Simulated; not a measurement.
# Sb2Ag2Mg2, r2SCAN: a self-consistent calculation at fixed positions

Program: an electronic-structure code (development build), plane waves with its own PAW datasets. The cell is strained, with displaced atoms. It was generated, and needn't be a real material.

## Input

Lengths are in Å, energies in eV and positions fractional. Keys for the starting density, mixing and convergence are left out.

```yaml
crystal:
  lattice:
    - [4.300151, -0.041499, 0.001984]
    - [-0.041499, 4.432411, -0.033165]
    - [0.003092, -0.051697, 6.913557]
  atoms:
    - { symbol: Sb, position: [0.230133, 0.192097, 0.735783] }
    - { symbol: Sb, position: [0.711435, 0.783529, 0.284158] }
    - { symbol: Ag, position: [0.762565, 0.213201, 0.990931] }
    - { symbol: Ag, position: [0.216131, 0.72794, 0.012325] }
    - { symbol: Mg, position: [0.260312, 0.272603, 0.334733] }
    - { symbol: Mg, position: [0.76246, 0.745827, 0.67328] }
kpoints:
  mp_grid: { grid: [4, 4, 3], shift: [0.5, 0.0, 0.5] }
magnetization:
  spin_polarized: false
scf:
  occupations: { method: fermi_dirac }
  lower_state_search: "off"
hamiltonian:
  pseudopotentials: { kind: paw }
  xc: r2scan
basis:
  ecutwfc: 500
```

## Result

- Free energy: -32060.0446 eV per cell, -5343.3408 eV per atom (its zero depends on the PAW datasets)
- Energy extrapolated to zero smearing: -32060.0332 eV per cell
- Valence electrons: 88
- k-points at the start of the run: 24
- Spin: not polarised

Electrons near each atom are the smooth valence density's integral over a sphere (radii in Å: Sb 1.40, Ag 1.40, Mg 1.40). The spheres may overlap, only waves up to 11 Å⁻¹ are summed, and the values aren't ionic charges.

| Atom | Electrons |
|---|---|
| Sb 1 | 13.29 |
| Sb 2 | 13.28 |
| Ag 3 | 18.14 |
| Ag 4 | 18.11 |
| Mg 5 | 8.79 |
| Mg 6 | 8.84 |

Long-wave Fourier components of the smooth valence density, as the integral over the cell of the density times exp(-iG·r), in electrons:

| h k l | d, Å | Re | Im |
|---|---|---|---|
| 0 0 1 | 6.913 | 21.9 | 0.11 |
| 0 1 0 | 4.431 | 6.59 | 0.86 |
| 1 0 0 | 4.300 | 3.27 | 0.05 |
| 0 1 -1 | 3.756 | -7.30 | -3.52 |
| 0 1 1 | 3.706 | 9.41 | 1.92 |
| 1 0 1 | 3.652 | 9.38 | 3.93 |
| 1 0 -1 | 3.650 | -0.29 | -5.12 |
| 0 0 2 | 3.457 | 0.75 | 2.22 |
| 1 -1 0 | 3.115 | 6.08 | 4.66 |
| 1 1 0 | 3.057 | -6.28 | 3.72 |
| 1 -1 1 | 2.852 | -26.3 | 3.47 |
| 1 -1 -1 | 2.829 | -38.9 | 1.07 |
| 1 1 -1 | 2.806 | 27.4 | 5.14 |
| 1 1 1 | 2.786 | 36.7 | 5.77 |

This state isn't known to be the ground state.
